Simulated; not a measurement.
# As4Sr5Pd4, a composed functional: a self-consistent calculation at fixed positions

Program: an electronic-structure code (development build), plane waves with its own PAW datasets. The cell is a known structure type with other elements put in, at an estimated volume. It was generated, and needn't be a real material.

## Input

Lengths are in Å, energies in eV and positions fractional. Keys for the starting density, mixing and convergence are left out.

```yaml
crystal:
  lattice:
    - [0.0, 0.0, 4.233689]
    - [5.839211, -5.839211, 2.116845]
    - [5.839211, 5.839211, -2.116845]
  atoms:
    - { symbol: As, position: [0.24482, 0.82177, 0.31141] }
    - { symbol: As, position: [0.06659, 0.68859, 0.82177] }
    - { symbol: As, position: [0.75518, 0.17823, 0.68859] }
    - { symbol: As, position: [0.93341, 0.31141, 0.17823] }
    - { symbol: Sr, position: [0.38055, 0.92917, 0.69027] }
    - { symbol: Sr, position: [0.30972, 0.30973, 0.92917] }
    - { symbol: Sr, position: [0.61945, 0.07083, 0.30973] }
    - { symbol: Sr, position: [0.69028, 0.69027, 0.07083] }
    - { symbol: Pd, position: [0.11028, 0.29519, 0.51575] }
    - { symbol: Pd, position: [0.40547, 0.48425, 0.29519] }
    - { symbol: Pd, position: [0.88972, 0.70481, 0.48425] }
    - { symbol: Pd, position: [0.59453, 0.51575, 0.70481] }
    - { symbol: Sr, position: [0.0, 0.0, 0.0] }
kpoints:
  mp_grid: { grid: [5, 2, 2], shift: [0.5, 0.5, 0.5] }
magnetization:
  spin_polarized: false
scf:
  occupations: { method: gaussian, width: 0.2089 }
  lower_state_search: "off"
hamiltonian:
  pseudopotentials: { kind: paw }
  xc: { exchange: { rpw86: 0.43, pbe: 0.57 }, correlation: lyp }
basis:
  ecutwfc: 420
```

## Result

- Free energy: -65241.1487 eV per cell, -5018.5499 eV per atom (its zero depends on the PAW datasets)
- Energy extrapolated to zero smearing: -65241.0369 eV per cell
- Valence electrons: 182
- k-points at the start of the run: 10
- Spin: not polarised

Electrons near each atom are the smooth valence density's integral over a sphere (radii in Å: As 1.40, Sr 1.40, Pd 1.40). The spheres may overlap, only waves up to 11 Å⁻¹ are summed, and the values aren't ionic charges.

| Atom | Electrons |
|---|---|
| As 1 | 14.23 |
| As 2 | 14.23 |
| As 3 | 14.23 |
| As 4 | 14.23 |
| Sr 5 | 8.20 |
| Sr 6 | 8.19 |
| Sr 7 | 8.20 |
| Sr 8 | 8.19 |
| Pd 9 | 17.12 |
| Pd 10 | 17.12 |
| Pd 11 | 17.12 |
| Pd 12 | 17.12 |
| Sr 13 | 8.31 |

Long-wave Fourier components of the smooth valence density, as its integral over the cell times exp(-iG·r), in electrons:

| h k l | d, Å | Re | Im |
|---|---|---|---|
| 0 1 0 | 8.258 | -23.4 | 0.00 |
| 0 0 1 | 8.258 | -23.4 | 0.00 |
| 0 1 1 | 5.839 | 6.39 | 0.00 |
| 0 1 -1 | 5.839 | 6.39 | 0.00 |
| 0 2 0 | 4.129 | -23.3 | 0.00 |
| 0 0 2 | 4.129 | -23.3 | 0.00 |
| 1 1 -1 | 3.980 | 13.5 | 0.00 |
| 1 1 0 | 3.980 | 13.5 | 0.00 |
| 1 0 0 | 3.980 | 13.5 | 0.00 |
| 1 0 -1 | 3.980 | 13.5 | 0.00 |
| 0 1 2 | 3.693 | -14.1 | 0.00 |
| 0 2 1 | 3.693 | 31.6 | 0.00 |
| 0 2 -1 | 3.693 | -14.1 | 0.00 |
| 0 1 -2 | 3.693 | 31.6 | 0.00 |

This state isn't known to be the ground state.
